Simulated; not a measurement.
# Ba2RuHO6, r2SCAN: a self-consistent calculation at fixed positions

Program: an electronic-structure code (development build), plane waves with its own PAW datasets. The cell is a known structure type with other elements put in, then strained and with its atoms displaced. It was generated, and needn't be a real material.

## Input

Lengths are in Å, energies in eV and positions fractional. Keys for the starting density, mixing and convergence are left out.

```yaml
crystal:
  lattice:
    - [-0.027162, 3.927746, 3.960504]
    - [3.905643, -0.011352, 3.944694]
    - [3.904417, 3.910709, -0.010125]
  atoms:
    - { symbol: Ba, position: [0.276608, 0.256166, 0.20949] }
    - { symbol: Ba, position: [0.76074, 0.756928, 0.759227] }
    - { symbol: Ru, position: [0.005164, 0.994726, 0.977072] }
    - { symbol: H, position: [0.485189, 0.501278, 0.510871] }
    - { symbol: O, position: [0.711708, 0.270386, 0.254809] }
    - { symbol: O, position: [0.263656, 0.757185, 0.274254] }
    - { symbol: O, position: [0.263436, 0.735464, 0.713938] }
    - { symbol: O, position: [0.740079, 0.23913, 0.743679] }
    - { symbol: O, position: [0.237692, 0.277098, 0.751368] }
    - { symbol: O, position: [0.724727, 0.728217, 0.274653] }
kpoints:
  mp_grid: { grid: [4, 4, 4], shift: [0.0, 0.0, 0.0] }
magnetization:
  spin_polarized: false
scf:
  occupations: { method: fermi_dirac }
  lower_state_search: "off"
hamiltonian:
  pseudopotentials: { kind: paw }
  xc: r2scan
basis:
  ecutwfc: 500
```

## Result

- Free energy: -21243.0349 eV per cell, -2124.3035 eV per atom (its zero depends on the PAW datasets)
- Energy extrapolated to zero smearing: -21242.9380 eV per cell
- Valence electrons: 73
- k-points at the start of the run: 36
- Spin: not polarised

Electrons near each atom are the smooth valence density's integral over a sphere (radii in Å: Ba 1.40, Ru 1.40, H 0.66, O 0.95). The spheres may overlap, only waves up to 11 Å⁻¹ are summed, and the values aren't ionic charges.

| Atom | Electrons |
|---|---|
| Ba 1 | 7.47 |
| Ba 2 | 7.46 |
| Ru 3 | 15.13 |
| H 4 | 0.31 |
| O 5 | 5.52 |
| O 6 | 5.51 |
| O 7 | 5.55 |
| O 8 | 5.59 |
| O 9 | 5.56 |
| O 10 | 5.51 |

Long-wave Fourier components of the smooth valence density, as its integral over the cell times exp(-iG·r), in electrons:

| h k l | d, Å | Re | Im |
|---|---|---|---|
| 1 0 0 | 4.565 | 8.13 | -0.53 |
| 0 1 0 | 4.541 | 9.47 | 0.45 |
| 0 0 1 | 4.539 | 10.2 | 1.90 |
| 1 1 1 | 4.523 | 5.74 | 1.76 |
| 1 1 0 | 3.958 | 12.1 | 1.30 |
| 1 0 1 | 3.925 | 11.8 | 4.32 |
| 0 1 1 | 3.918 | 11.9 | -0.84 |
| 1 0 -1 | 2.794 | 6.79 | -3.88 |
| 2 1 1 | 2.789 | 6.73 | 1.37 |
| 0 1 -1 | 2.785 | 6.60 | -3.86 |
| 1 -1 0 | 2.783 | 6.74 | -0.45 |
| 1 2 1 | 2.775 | 6.48 | -0.57 |
| 1 1 2 | 2.763 | 6.77 | 0.98 |
| 2 1 0 | 2.389 | 6.11 | -0.19 |

This state isn't known to be the ground state.
